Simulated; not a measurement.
# O4Be2Dy2, r2SCAN: a self-consistent calculation at fixed positions

Program: an electronic-structure code (development build), plane waves with its own PAW datasets. The cell is a known structure type with other elements put in, at an estimated volume. It was generated, and needn't be a real material.

## Input

Lengths are in Å, energies in eV and positions fractional. Keys for the starting density, mixing and convergence are left out.

```yaml
crystal:
  lattice:
    - [0.0, 5.39879353, 0.0]
    - [3.11700166, 0.0, 0.0]
    - [0.0, -1.79959751, 5.18688477]
  atoms:
    - { symbol: O, position: [0.2268, 0.0, 0.6804] }
    - { symbol: O, position: [0.7268, 0.5, 0.6804] }
    - { symbol: O, position: [0.2732, 0.5, 0.3196] }
    - { symbol: O, position: [0.7732, 0.0, 0.3196] }
    - { symbol: Be, position: [0.0, 0.0, 0.0] }
    - { symbol: Be, position: [0.5, 0.5, 0.0] }
    - { symbol: Dy, position: [0.0, 0.5, 0.5], spin: 5.0 }
    - { symbol: Dy, position: [0.5, 0.0, 0.5], spin: -5.0 }
kpoints:
  mp_grid: { grid: [4, 6, 4], shift: [0.0, 0.0, 0.5] }
magnetization:
  spin_polarized: true
scf:
  occupations: { method: gaussian, width: 0.013 }
hamiltonian:
  pseudopotentials: { kind: paw }
  xc: r2scan
basis:
  ecutwfc: 500
```

## Result

- Free energy: -23695.6867 eV per cell, -2961.9608 eV per atom (its zero depends on the PAW datasets)
- Energy extrapolated to zero smearing: -23695.6867 eV per cell
- Valence electrons: 68
- k-points at the start of the run: 48 (the crystal's symmetry wasn't imposed)
- Spin: collinear
- Total spin moment of the cell: about 0.0 μB

Electrons near each atom are the smooth valence density's integral over a sphere (radii in Å: O 0.95, Be 1.31, Dy 1.40). The spheres may overlap, only waves up to 11 Å⁻¹ are summed, and the values aren't ionic charges. The spin moments are the program's own, from other spheres that don't overlap.

| Atom | Electrons | Spin moment, μB |
|---|---|---|
| O 1 | 5.91 | -0.03 |
| O 2 | 5.91 | 0.03 |
| O 3 | 5.91 | 0.03 |
| O 4 | 5.91 | -0.03 |
| Be 5 | 1.20 | 0.28 |
| Be 6 | 1.20 | -0.28 |
| Dy 7 | 19.10 | 4.79 |
| Dy 8 | 19.10 | -4.78 |

Long-wave Fourier components of the smooth valence density, as its integral over the cell times exp(-iG·r), in electrons:

| h k l | d, Å | Re | Im |
|---|---|---|---|
| 0 0 1 | 5.187 | -40.3 | 0.00 |
| 0 1 1 | 2.672 | -0.02 | 0.00 |
| 0 1 -1 | 2.672 | 0.02 | 0.00 |
| 1 1 0 | 2.660 | -20.1 | 0.00 |
| 1 -1 0 | 2.660 | -20.1 | 0.00 |
| 2 0 -1 | 2.660 | -20.1 | 0.00 |
| 0 0 2 | 2.593 | 12.6 | 0.00 |
| 1 1 -1 | 2.550 | 7.08 | 0.00 |
| 1 -1 -1 | 2.550 | 7.08 | 0.00 |
| 2 0 0 | 2.550 | 7.03 | 0.00 |
| 1 1 1 | 2.218 | 31.2 | 0.00 |
| 1 -1 1 | 2.218 | 31.2 | 0.00 |
| 2 0 -2 | 2.218 | 31.2 | 0.00 |
| 1 1 -2 | 2.039 | -9.08 | 0.00 |

This state isn't known to be the ground state. An open f shell has many self-consistent states, and a run often ends in a higher one.
